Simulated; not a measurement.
# Ga9Ru3Sm3, PBEsol: a self-consistent calculation at fixed positions

Program: an electronic-structure code (development build), plane waves with its own PAW datasets. The cell is a known structure type with other elements put in, then strained and with its atoms displaced. It was generated, and needn't be a real material.

## Input

Lengths are in Å, energies in eV and positions fractional. Keys for the starting density, mixing and convergence are left out.

```yaml
crystal:
  lattice:
    - [6.462918, -0.012096, -0.000377]
    - [-0.012096, 6.46658, 0.004001]
    - [-0.000377, 0.004001, 6.445863]
  atoms:
    - { symbol: Ga, position: [0.459871, 0.470498, 0.503171] }
    - { symbol: Ga, position: [0.261901, 0.195557, 0.226301] }
    - { symbol: Ga, position: [0.755106, 0.206641, 0.240895] }
    - { symbol: Ga, position: [0.792631, 0.761228, 0.23662] }
    - { symbol: Ga, position: [0.231525, 0.785645, 0.212537] }
    - { symbol: Ga, position: [0.202627, 0.818734, 0.760492] }
    - { symbol: Ga, position: [0.743032, 0.816019, 0.768405] }
    - { symbol: Ga, position: [0.782568, 0.195766, 0.770438] }
    - { symbol: Ga, position: [0.237395, 0.198218, 0.763472] }
    - { symbol: Ru, position: [0.505189, 0.997223, 0.023759] }
    - { symbol: Ru, position: [0.954237, 0.500134, 0.021155] }
    - { symbol: Ru, position: [0.001266, 0.005635, 0.485198] }
    - { symbol: Sm, position: [0.056432, 0.521322, 0.509189] }
    - { symbol: Sm, position: [0.497204, 0.982639, 0.475055] }
    - { symbol: Sm, position: [0.455296, 0.489271, 0.012262] }
kpoints:
  mp_grid: { grid: [3, 3, 3], shift: [0.0, 0.5, 0.5] }
magnetization:
  spin_polarized: false
scf:
  occupations: { method: fermi_dirac }
  lower_state_search: "off"
hamiltonian:
  pseudopotentials: { kind: paw }
  xc: pbesol
basis:
  ecutwfc: 420
```

## Result

- Free energy: -75564.9236 eV per cell, -5037.6616 eV per atom (its zero depends on the PAW datasets)
- Energy extrapolated to zero smearing: -75563.8376 eV per cell
- Valence electrons: 213
- k-points at the start of the run: 14
- Spin: not polarised

Electrons near each atom are the smooth valence density's integral over a sphere (radii in Å: Ga 1.40, Ru 1.40, Sm 1.40). The spheres may overlap, only waves up to 11 Å⁻¹ are summed, and the values aren't ionic charges.

| Atom | Electrons |
|---|---|
| Ga 1 | 11.99 |
| Ga 2 | 12.39 |
| Ga 3 | 12.20 |
| Ga 4 | 12.22 |
| Ga 5 | 12.34 |
| Ga 6 | 12.23 |
| Ga 7 | 12.15 |
| Ga 8 | 12.09 |
| Ga 9 | 12.18 |
| Ru 10 | 15.31 |
| Ru 11 | 14.97 |
| Ru 12 | 15.25 |
| Sm 13 | 13.92 |
| Sm 14 | 14.09 |
| Sm 15 | 13.88 |

Long-wave Fourier components of the smooth valence density, as its integral over the cell times exp(-iG·r), in electrons:

| h k l | d, Å | Re | Im |
|---|---|---|---|
| 0 1 0 | 6.466 | 17.1 | 0.00 |
| 1 0 0 | 6.463 | -1.51 | -7.42 |
| 0 0 1 | 6.446 | -0.51 | -7.29 |
| 1 -1 0 | 4.580 | -10.4 | -1.99 |
| 0 1 1 | 4.568 | -9.65 | 2.93 |
| 1 0 -1 | 4.564 | -12.9 | 1.90 |
| 1 0 1 | 4.564 | -12.0 | 10.7 |
| 1 1 0 | 4.563 | -11.5 | 10.7 |
| 0 1 -1 | 4.562 | -12.2 | -3.21 |
| 1 -1 -1 | 3.735 | -6.50 | -10.7 |
| 1 -1 1 | 3.732 | -20.3 | -0.44 |
| 1 1 1 | 3.725 | -11.3 | -3.44 |
| 1 1 -1 | 3.723 | -14.5 | -10.5 |
| 0 2 0 | 3.233 | 6.27 | 0.81 |

This state isn't known to be the ground state.
